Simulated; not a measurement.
# Bi4Cu2O8, a composed functional: a self-consistent calculation at fixed positions

Program: an electronic-structure code (development build), plane waves with its own PAW datasets. The cell is a known structure type with other elements put in, at an estimated volume. It was generated, and needn't be a real material.

## Input

Lengths are in Å, energies in eV and positions fractional. Keys for the starting density, mixing and convergence are left out.

```yaml
crystal:
  lattice:
    - [0.0, 0.0, 5.905918]
    - [4.309252, -4.309252, 2.952959]
    - [4.309252, 4.309252, -2.952959]
  atoms:
    - { symbol: Bi, position: [0.3222, 0.8556, 0.5] }
    - { symbol: Bi, position: [0.1778, 0.5, 0.8556] }
    - { symbol: Bi, position: [0.6778, 0.1444, 0.5] }
    - { symbol: Bi, position: [0.8222, 0.5, 0.1444] }
    - { symbol: Cu, position: [0.1699, 0.0, 0.0] }
    - { symbol: Cu, position: [0.6699, 0.0, 0.0] }
    - { symbol: O, position: [0.248, 0.112, 0.308] }
    - { symbol: O, position: [0.36, 0.692, 0.112] }
    - { symbol: O, position: [0.052, 0.888, 0.692] }
    - { symbol: O, position: [0.94, 0.308, 0.888] }
    - { symbol: O, position: [0.748, 0.692, 0.888] }
    - { symbol: O, position: [0.86, 0.888, 0.308] }
    - { symbol: O, position: [0.552, 0.308, 0.112] }
    - { symbol: O, position: [0.44, 0.112, 0.692] }
kpoints:
  mp_grid: { grid: [4, 3, 3], shift: [0.0, 0.0, 0.0] }
magnetization:
  spin_polarized: false
scf:
  occupations: { method: fermi_dirac, width: 0.0239 }
  lower_state_search: "off"
hamiltonian:
  pseudopotentials: { kind: paw }
  xc: { exchange: r2scan, correlation: pbe }
basis:
  ecutwfc: 500
```

## Result

- Free energy: -67439.5098 eV per cell, -4817.1078 eV per atom (its zero depends on the PAW datasets)
- Energy extrapolated to zero smearing: -67439.5063 eV per cell
- Valence electrons: 146
- k-points at the start of the run: 14
- Spin: not polarised

Electrons near each atom are the smooth valence density's integral over a sphere (radii in Å: Bi 1.40, Cu 1.40, O 0.95). The spheres may overlap, only waves up to 11 Å⁻¹ are summed, and the values aren't ionic charges.

| Atom | Electrons |
|---|---|
| Bi 1 | 12.71 |
| Bi 2 | 12.71 |
| Bi 3 | 12.71 |
| Bi 4 | 12.71 |
| Cu 5 | 18.82 |
| Cu 6 | 18.82 |
| O 7 | 5.68 |
| O 8 | 5.68 |
| O 9 | 5.68 |
| O 10 | 5.68 |
| O 11 | 5.68 |
| O 12 | 5.68 |
| O 13 | 5.68 |
| O 14 | 5.68 |

Long-wave Fourier components of the smooth valence density, as the integral over the cell of the density times exp(-iG·r), in electrons:

| h k l | d, Å | Re | Im |
|---|---|---|---|
| 0 0 1 | 6.094 | 34.9 | 0.00 |
| 0 1 0 | 6.094 | 34.9 | 0.00 |
| 0 1 1 | 4.309 | -4.36 | 0.00 |
| 0 1 -1 | 4.309 | -4.36 | 0.00 |
| 1 0 1 | 3.228 | 16.9 | 9.81 |
| 1 -1 0 | 3.228 | -16.9 | -9.81 |
| 1 -1 -1 | 3.228 | 16.9 | 9.81 |
| 1 0 -2 | 3.228 | -16.9 | -9.81 |
| 1 1 1 | 3.228 | -16.9 | -9.81 |
| 1 1 -2 | 3.228 | 16.9 | 9.81 |
| 1 2 0 | 3.228 | 16.9 | 9.81 |
| 1 2 -1 | 3.228 | -16.9 | -9.81 |
| 0 0 2 | 3.047 | 30.3 | 0.00 |
| 0 2 0 | 3.047 | 30.3 | 0.00 |

This state isn't known to be the ground state.
